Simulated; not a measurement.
# Lu2O6B2, PBE: a self-consistent calculation at fixed positions

Program: an electronic-structure code (development build), plane waves with its own PAW datasets. The cell is strained, with displaced atoms. It was generated, and needn't be a real material.

## Input

Lengths are in Å, energies in eV and positions fractional. Keys for the starting density, mixing and convergence are left out.

```yaml
crystal:
  lattice:
    - [2.356725, 4.333351, 0.063749]
    - [-2.525828, 4.430983, 0.010589]
    - [-2.411016, 1.556721, 5.236842]
  atoms:
    - { symbol: Lu, position: [0.999281, 0.002062, 0.996883] }
    - { symbol: Lu, position: [0.495864, 0.996146, 0.510094] }
    - { symbol: O, position: [0.967796, 0.795217, 0.745398] }
    - { symbol: O, position: [0.252056, 0.223636, 0.749893] }
    - { symbol: O, position: [0.530567, 0.489198, 0.75418] }
    - { symbol: O, position: [0.017967, 0.24473, 0.254208] }
    - { symbol: O, position: [0.744334, 0.767145, 0.242495] }
    - { symbol: O, position: [0.482035, 0.506693, 0.259006] }
    - { symbol: B, position: [0.22426, 0.5014, 0.774326] }
    - { symbol: B, position: [0.753336, 0.494542, 0.260135] }
kpoints:
  mp_grid: { grid: [5, 5, 4], shift: [0.5, 0.0, 0.5] }
magnetization:
  spin_polarized: false
scf:
  occupations: { method: methfessel_paxton, width: 0.047 }
  lower_state_search: "off"
hamiltonian:
  pseudopotentials: { kind: paw }
  xc: pbe
basis:
  ecutwfc: 420
```

## Result

- Free energy: -33195.6242 eV per cell, -3319.5624 eV per atom (its zero depends on the PAW datasets)
- Energy extrapolated to zero smearing: -33195.6242 eV per cell
- Valence electrons: 92
- k-points at the start of the run: 50
- Spin: not polarised

Electrons near each atom are the smooth valence density's integral over a sphere (radii in Å: Lu 1.40, O 0.95, B 1.15). The spheres may overlap, only waves up to 11 Å⁻¹ are summed, and the values aren't ionic charges.

| Atom | Electrons |
|---|---|
| Lu 1 | 23.00 |
| Lu 2 | 22.97 |
| O 3 | 5.99 |
| O 4 | 5.90 |
| O 5 | 5.84 |
| O 6 | 6.01 |
| O 7 | 5.96 |
| O 8 | 5.97 |
| B 9 | 5.15 |
| B 10 | 6.43 |

Long-wave Fourier components of the smooth valence density, as the integral over the cell of the density times exp(-iG·r), in electrons:

| h k l | d, Å | Re | Im |
|---|---|---|---|
| 0 0 1 | 5.250 | 0.00 | 1.66 |
| 1 1 0 | 4.199 | -0.15 | -1.96 |
| 0 1 1 | 4.168 | 0.68 | 2.80 |
| 1 0 0 | 4.080 | -0.01 | 0.52 |
| 1 1 1 | 3.857 | 27.0 | 0.87 |
| 0 1 0 | 3.816 | 28.1 | -0.10 |
| 1 0 -1 | 3.658 | 27.8 | 1.12 |
| 1 0 1 | 2.911 | 42.0 | 0.07 |
| 1 1 -1 | 2.902 | 42.5 | 1.06 |
| 0 1 2 | 2.899 | 42.9 | -2.27 |
| 0 0 2 | 2.625 | 4.85 | -0.70 |
| 1 1 2 | 2.579 | 0.51 | 3.31 |
| 0 1 -1 | 2.562 | -0.38 | -2.99 |
| 1 2 1 | 2.550 | 23.6 | -0.36 |

This state isn't known to be the ground state.
